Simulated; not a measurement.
# Pt4Ho2, PBE: a self-consistent calculation at fixed positions

Program: an electronic-structure code (development build), plane waves with its own PAW datasets. The cell is strained, with displaced atoms. It was generated, and needn't be a real material.

## Input

Lengths are in Å, energies in eV and positions fractional. Keys for the starting density, mixing and convergence are left out.

```yaml
crystal:
  lattice:
    - [-0.010325, 3.686796, 3.609395]
    - [3.776811, -0.120222, 3.719292]
    - [3.761405, 3.781286, -0.104816]
  atoms:
    - { symbol: Pt, position: [0.631537, 0.707149, 0.564614] }
    - { symbol: Pt, position: [0.143267, 0.618225, 0.641632] }
    - { symbol: Pt, position: [0.629549, 0.62488, 0.130653] }
    - { symbol: Pt, position: [0.647445, 0.101356, 0.63772] }
    - { symbol: Ho, position: [0.037059, 0.981158, 0.991382], spin: 4.0 }
    - { symbol: Ho, position: [0.236436, 0.24986, 0.272657], spin: 4.0 }
kpoints:
  mp_grid: { grid: [4, 4, 4], shift: [0.0, 0.0, 0.0] }
magnetization:
  spin_polarized: true
scf:
  occupations: { method: fermi_dirac }
hamiltonian:
  pseudopotentials: { kind: paw }
  xc: pbe
basis:
  ecutwfc: 420
```

## Result

- Free energy: -72735.6261 eV per cell, -12122.6044 eV per atom (its zero depends on the PAW datasets)
- Energy extrapolated to zero smearing: -72735.5077 eV per cell
- Valence electrons: 114
- k-points at the start of the run: 36
- Spin: collinear
- Total spin moment of the cell: about 7.3 μB

Electrons near each atom are the smooth valence density's integral over a sphere (radii in Å: Pt 1.40, Ho 1.40). The spheres may overlap, only waves up to 11 Å⁻¹ are summed, and the values aren't ionic charges. The spin moments are the program's own, from other spheres that don't overlap.

| Atom | Electrons | Spin moment, μB |
|---|---|---|
| Pt 1 | 17.43 | 0.03 |
| Pt 2 | 17.27 | 0.02 |
| Pt 3 | 17.23 | 0.02 |
| Pt 4 | 17.34 | 0.02 |
| Ho 5 | 19.03 | 3.59 |
| Ho 6 | 19.00 | 3.59 |

Long-wave Fourier components of the smooth valence density, as its integral over the cell times exp(-iG·r), in electrons:

| h k l | d, Å | Re | Im |
|---|---|---|---|
| 0 1 0 | 4.437 | 3.76 | 10.1 |
| 0 0 1 | 4.413 | -7.13 | 1.38 |
| 1 0 0 | 4.266 | -1.30 | 0.40 |
| 1 1 1 | 4.251 | -3.62 | -2.86 |
| 1 0 1 | 3.789 | 4.94 | -1.14 |
| 0 1 1 | 3.774 | -3.08 | 4.96 |
| 1 1 0 | 3.712 | -6.36 | -1.16 |
| 0 1 -1 | 2.731 | 21.4 | -6.22 |
| 1 -1 0 | 2.683 | 23.4 | 5.20 |
| 1 1 2 | 2.665 | 24.1 | -7.65 |
| 1 2 1 | 2.648 | 26.6 | 3.61 |
| 1 0 -1 | 2.645 | 22.8 | -5.15 |
| 2 1 1 | 2.579 | 23.8 | -1.25 |
| 1 -1 1 | 2.321 | 14.5 | -35.1 |

This state isn't known to be the ground state. An open f shell has many self-consistent states, and a run often ends in a higher one.
